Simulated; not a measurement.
# Ta8Al2C5B, r2SCAN: a self-consistent calculation at fixed positions

Program: an electronic-structure code (development build), plane waves with its own PAW datasets. The cell is a crystal's, with a point defect. It was generated, and needn't be a real material.

## Input

Lengths are in Å, energies in eV and positions fractional. Keys for the starting density, mixing and convergence are left out.

```yaml
crystal:
  lattice:
    - [1.55608, 2.655812, 0.022897]
    - [-1.586663, 2.673468, -0.01398]
    - [0.285688, 0.039883, 23.91605]
  atoms:
    - { symbol: Ta, position: [0.335932, 0.348807, 0.055009] }
    - { symbol: Ta, position: [0.671638, 0.655183, 0.556375] }
    - { symbol: Ta, position: [0.337254, 0.3269, 0.443545] }
    - { symbol: Ta, position: [0.663436, 0.674607, 0.944192] }
    - { symbol: Ta, position: [0.006595, 0.001456, 0.158114] }
    - { symbol: Ta, position: [0.003615, 0.005722, 0.657844] }
    - { symbol: Ta, position: [0.987654, 0.00328, 0.342702] }
    - { symbol: Ta, position: [0.996343, 0.005239, 0.842044] }
    - { symbol: Al, position: [0.330424, 0.337517, 0.248293] }
    - { symbol: Al, position: [0.672278, 0.655866, 0.750635] }
    - { symbol: C, position: [0.664077, 0.663543, 0.108334] }
    - { symbol: C, position: [0.330124, 0.337077, 0.606714] }
    - { symbol: C, position: [0.668581, 0.660558, 0.393358] }
    - { symbol: C, position: [0.32578, 0.332683, 0.89151] }
    - { symbol: C, position: [0.002797, 0.99707, 0.000526] }
    - { symbol: B, position: [0.999061, 0.011089, 0.500482] }
kpoints:
  mp_grid: { grid: [7, 7, 1], shift: [0.0, 0.5, 0.0] }
magnetization:
  spin_polarized: false
scf:
  occupations: { method: fermi_dirac }
  lower_state_search: "off"
hamiltonian:
  pseudopotentials: { kind: paw }
  xc: r2scan
basis:
  ecutwfc: 500
```

## Result

- Free energy: -82060.3096 eV per cell, -5128.7693 eV per atom (its zero depends on the PAW datasets)
- Energy extrapolated to zero smearing: -82060.2435 eV per cell
- Valence electrons: 133
- k-points at the start of the run: 25
- Spin: not polarised

Electrons near each atom are the smooth valence density's integral over a sphere (radii in Å: Ta 1.40, Al 1.40, C 1.06, B 1.15). The spheres may overlap, only waves up to 11 Å⁻¹ are summed, and the values aren't ionic charges.

| Atom | Electrons |
|---|---|
| Ta 1 | 11.69 |
| Ta 2 | 11.79 |
| Ta 3 | 11.78 |
| Ta 4 | 11.67 |
| Ta 5 | 11.57 |
| Ta 6 | 11.51 |
| Ta 7 | 11.52 |
| Ta 8 | 11.57 |
| Al 9 | 2.21 |
| Al 10 | 2.22 |
| C 11 | 4.22 |
| C 12 | 4.24 |
| C 13 | 4.25 |
| C 14 | 4.23 |
| C 15 | 4.12 |
| B 16 | 3.43 |

Long-wave Fourier components of the smooth valence density, as its integral over the cell times exp(-iG·r), in electrons:

| h k l | d, Å | Re | Im |
|---|---|---|---|
| 0 0 1 | 23.911 | 0.97 | 0.07 |
| 0 0 2 | 11.956 | 22.6 | 0.07 |
| 0 0 3 | 7.970 | 0.97 | -0.02 |
| 0 0 4 | 5.978 | -24.7 | 0.14 |
| 0 0 5 | 4.782 | 2.00 | -0.05 |
| 0 0 6 | 3.985 | 10.4 | -0.52 |
| 0 0 7 | 3.416 | 1.51 | -0.11 |
| 0 0 8 | 2.989 | -15.8 | -0.32 |
| 0 1 0 | 2.720 | 9.82 | -0.57 |
| 0 1 -1 | 2.708 | 3.40 | 0.84 |
| 0 1 1 | 2.697 | -1.58 | 0.98 |
| 1 0 0 | 2.693 | 10.2 | 0.26 |
| 1 0 1 | 2.683 | -1.76 | -0.31 |
| 1 0 -1 | 2.670 | 3.11 | -0.68 |

This state isn't known to be the ground state.
